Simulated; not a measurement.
# Ru3Si2Ce, PBE0: a self-consistent calculation at fixed positions

Program: an electronic-structure code (development build), plane waves with its own PAW datasets. The cell is a known structure type with other elements put in, at an estimated volume. It was generated, and needn't be a real material.

## Input

Lengths are in Å, energies in eV and positions fractional. Keys for the starting density, mixing and convergence are left out.

```yaml
crystal:
  lattice:
    - [2.96585559, 5.13700983, 0.0]
    - [-2.96585559, 5.13700983, 0.0]
    - [0.0, 0.0, 3.21001424]
  atoms:
    - { symbol: Ru, position: [0.5, 0.5, 0.5], spin: 2.0 }
    - { symbol: Ru, position: [0.5, 0.0, 0.5], spin: 2.0 }
    - { symbol: Ru, position: [0.0, 0.5, 0.5], spin: 2.0 }
    - { symbol: Si, position: [0.3333, 0.3334, 0.0] }
    - { symbol: Si, position: [0.6666, 0.6667, 0.0] }
    - { symbol: Ce, position: [0.0, 0.0, 0.0], spin: 1.0 }
kpoints:
  mp_grid: { grid: [4, 4, 6], shift: [0, 0, 0] }
magnetization:
  spin_polarized: true
scf:
  occupations: { method: fermi_dirac }
hamiltonian:
  pseudopotentials: { kind: paw }
  xc: pbe0
basis:
  ecutwfc: 420
```

## Result

- Free energy: -25495.3352 eV per cell, -4249.2225 eV per atom (its zero depends on the PAW datasets)
- Energy extrapolated to zero smearing: -25495.3308 eV per cell
- Valence electrons: 68
- k-points at the start of the run: 28
- Spin: collinear
- Total spin moment of the cell: about 1.0 μB

Electrons near each atom are the smooth valence density's integral over a sphere (radii in Å: Ru 1.40, Si 1.40, Ce 1.40). The spheres may overlap, only waves up to 11 Å⁻¹ are summed, and the values aren't ionic charges. The spin moments are the program's own, from other spheres that don't overlap.

| Atom | Electrons | Spin moment, μB |
|---|---|---|
| Ru 1 | 15.51 | -0.02 |
| Ru 2 | 15.51 | -0.02 |
| Ru 3 | 15.51 | -0.02 |
| Si 4 | 4.33 | 0.00 |
| Si 5 | 4.33 | 0.00 |
| Ce 6 | 9.26 | 1.01 |

Long-wave Fourier components of the smooth valence density, as its integral over the cell times exp(-iG·r), in electrons:

| h k l | d, Å | Re | Im |
|---|---|---|---|
| 0 1 0 | 5.137 | -7.64 | 0.00 |
| 1 0 0 | 5.137 | -7.64 | 0.00 |
| 1 1 0 | 5.137 | -7.64 | 0.00 |
| 0 0 1 | 3.210 | -23.2 | 0.00 |
| 1 -1 0 | 2.966 | -3.27 | 0.00 |
| 1 2 0 | 2.966 | -3.27 | 0.00 |
| 2 1 0 | 2.966 | -3.27 | 0.00 |
| 0 1 1 | 2.722 | 11.8 | 0.00 |
| 0 1 -1 | 2.722 | 11.8 | 0.00 |
| 1 0 1 | 2.722 | 11.8 | 0.00 |
| 1 0 -1 | 2.722 | 11.8 | 0.00 |
| 1 1 1 | 2.722 | 11.8 | 0.00 |
| 1 1 -1 | 2.722 | 11.8 | 0.00 |
| 0 2 0 | 2.568 | 27.3 | 0.00 |

This state isn't known to be the ground state. A hybrid can settle in a wrong state on a partly filled d or f shell, so these values are doubtful.
